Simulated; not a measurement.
# Tb4Pt8, PBE +U: a self-consistent calculation at fixed positions

Program: an electronic-structure code (development build), plane waves with its own PAW datasets. The cell matches entry 1537898 of the Crystallography Open Database, at 1.017 times its volume per atom.

## Input

Lengths are in Å, energies in eV and positions fractional. Keys for the starting density, mixing and convergence are left out.

```yaml
crystal:
  lattice:
    - [3.83009412, 3.83009412, 7.66018824]
    - [7.66018824, 3.83009412, 3.83009412]
    - [3.83009412, 7.66018824, 3.83009412]
  atoms:
    - { symbol: Tb, position: [0.0, 0.0, 0.0], spin: 6.0 }
    - { symbol: Tb, position: [0.5, 0.5, 0.5], spin: 6.0 }
    - { symbol: Tb, position: [0.125, 0.125, 0.125], spin: 6.0 }
    - { symbol: Tb, position: [0.625, 0.625, 0.625], spin: 6.0 }
    - { symbol: Pt, position: [0.3125, 0.3125, 0.3125], spin: 0.0 }
    - { symbol: Pt, position: [0.8125, 0.8125, 0.8125], spin: 0.0 }
    - { symbol: Pt, position: [0.0625, 0.5625, 0.0625], spin: 0.0 }
    - { symbol: Pt, position: [0.5625, 0.0625, 0.5625], spin: 0.0 }
    - { symbol: Pt, position: [0.0625, 0.5625, 0.5625], spin: 0.0 }
    - { symbol: Pt, position: [0.5625, 0.0625, 0.0625], spin: 0.0 }
    - { symbol: Pt, position: [0.0625, 0.0625, 0.5625], spin: 0.0 }
    - { symbol: Pt, position: [0.5625, 0.5625, 0.0625], spin: 0.0 }
kpoints:
  mp_grid: { grid: [4, 4, 4], shift: [0.0, 0.0, 0.0] }
magnetization:
  spin_polarized: true
scf:
  occupations: { method: methfessel_paxton, width: 0.2337 }
hamiltonian:
  pseudopotentials: { kind: paw }
  xc: pbe
  hubbard:
    projectors: all-electron-ortho-atomic
    sites: [{ species: Tb, l: f, u_eff: 5.14 }]
basis:
  ecutwfc: 420
```

## Result

- Free energy: -139970.6013 eV per cell, -11664.2168 eV per atom (its zero depends on the PAW datasets)
- Energy extrapolated to zero smearing: -139970.6039 eV per cell
- Valence electrons: 220
- k-points at the start of the run: 13
- Spin: collinear

Electrons near each atom are the smooth valence density's integral over a sphere (radii in Å: Tb 1.40, Pt 1.40). The spheres may overlap, only waves up to 11 Å⁻¹ are summed, and the values aren't ionic charges. The spin moments are the program's own, from other spheres that don't overlap.

| Atom | Electrons | Spin moment, μB |
|---|---|---|
| Tb 1 | 16.73 | 6.11 |
| Tb 2 | 16.73 | 6.11 |
| Tb 3 | 16.73 | 6.11 |
| Tb 4 | 16.73 | 6.11 |
| Pt 5 | 17.12 | -0.04 |
| Pt 6 | 17.12 | -0.04 |
| Pt 7 | 17.12 | -0.04 |
| Pt 8 | 17.12 | -0.04 |
| Pt 9 | 17.12 | -0.04 |
| Pt 10 | 17.12 | -0.04 |
| Pt 11 | 17.12 | -0.04 |
| Pt 12 | 17.12 | -0.04 |

Long-wave Fourier components of the smooth valence density, as its integral over the cell times exp(-iG·r), in electrons:

| h k l | d, Å | Re | Im |
|---|---|---|---|
| 1 0 1 | 4.423 | -10.9 | 10.9 |
| 0 1 1 | 4.423 | -10.9 | 10.9 |
| 1 1 0 | 4.423 | -10.9 | 10.9 |
| 2 2 2 | 4.423 | -10.9 | -10.9 |
| 1 -1 0 | 2.708 | 41.8 | 0.00 |
| 0 1 -1 | 2.708 | 41.8 | 0.00 |
| 1 0 -1 | 2.708 | 41.8 | 0.00 |
| 2 3 3 | 2.708 | 41.8 | 0.00 |
| 3 2 3 | 2.708 | 41.8 | 0.00 |
| 3 3 2 | 2.708 | 41.8 | 0.00 |
| 0 2 0 | 2.310 | 40.7 | -40.7 |
| 0 0 2 | 2.310 | 40.7 | -40.7 |
| 1 2 3 | 2.310 | 40.7 | 40.7 |
| 1 3 2 | 2.310 | 40.7 | 40.7 |

This state isn't known to be the ground state. An open f shell has many self-consistent states, and a run often ends in a higher one.
